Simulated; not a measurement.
# BaF6Cr, r2SCAN: a self-consistent calculation at fixed positions

Program: an electronic-structure code (development build), plane waves with its own PAW datasets. The cell matches entry 1525278 of the Crystallography Open Database, at 0.987 times its volume per atom.

## Input

Lengths are in Å, energies in eV and positions fractional. Keys for the starting density, mixing and convergence are left out.

```yaml
crystal:
  lattice:
    - [3.647508, 2.105889, 2.368292]
    - [-3.647508, 2.105889, 2.368292]
    - [0.0, -4.211777, 2.368292]
  atoms:
    - { symbol: Ba, position: [0.5, 0.5, 0.5] }
    - { symbol: F, position: [0.26, 0.897, 0.26] }
    - { symbol: F, position: [0.26, 0.26, 0.897] }
    - { symbol: F, position: [0.897, 0.26, 0.26] }
    - { symbol: F, position: [0.74, 0.103, 0.74] }
    - { symbol: F, position: [0.103, 0.74, 0.74] }
    - { symbol: F, position: [0.74, 0.74, 0.103] }
    - { symbol: Cr, position: [0.0, 0.0, 0.0] }
kpoints:
  mp_grid: { grid: [4, 4, 4], shift: [0.0, 0.0, 0.0] }
magnetization:
  spin_polarized: false
scf:
  occupations: { method: fermi_dirac }
  lower_state_search: "off"
hamiltonian:
  pseudopotentials: { kind: paw }
  xc: r2scan
basis:
  ecutwfc: 500
```

## Result

- Free energy: -14213.8180 eV per cell, -1776.7273 eV per atom (its zero depends on the PAW datasets)
- Energy extrapolated to zero smearing: -14213.6444 eV per cell
- Valence electrons: 66
- k-points at the start of the run: 13
- Spin: not polarised

Electrons near each atom are the smooth valence density's integral over a sphere (radii in Å: Ba 1.40, F 0.96, Cr 1.40). The spheres may overlap, only waves up to 11 Å⁻¹ are summed, and the values aren't ionic charges.

| Atom | Electrons |
|---|---|
| Ba 1 | 7.30 |
| F 2 | 6.75 |
| F 3 | 6.75 |
| F 4 | 6.75 |
| F 5 | 6.75 |
| F 6 | 6.75 |
| F 7 | 6.75 |
| Cr 8 | 15.35 |

Long-wave Fourier components of the smooth valence density, as its integral over the cell times exp(-iG·r), in electrons:

| h k l | d, Å | Re | Im |
|---|---|---|---|
| 0 1 0 | 4.721 | 13.8 | 0.00 |
| 1 0 0 | 4.721 | 13.8 | 0.00 |
| 0 0 1 | 4.721 | 13.8 | 0.00 |
| 1 -1 0 | 3.647 | 11.1 | 0.00 |
| 1 0 -1 | 3.647 | 11.1 | 0.00 |
| 0 1 -1 | 3.647 | 11.1 | 0.00 |
| 0 1 1 | 3.096 | 14.1 | 0.00 |
| 1 0 1 | 3.096 | 14.1 | 0.00 |
| 1 1 0 | 3.096 | 14.1 | 0.00 |
| 1 1 -1 | 2.886 | 15.1 | 0.00 |
| 1 -1 1 | 2.886 | 15.1 | 0.00 |
| 1 -1 -1 | 2.886 | 15.1 | 0.00 |
| 1 1 1 | 2.368 | -18.8 | 0.00 |
| 0 2 0 | 2.361 | -6.42 | 0.00 |

This state isn't known to be the ground state.
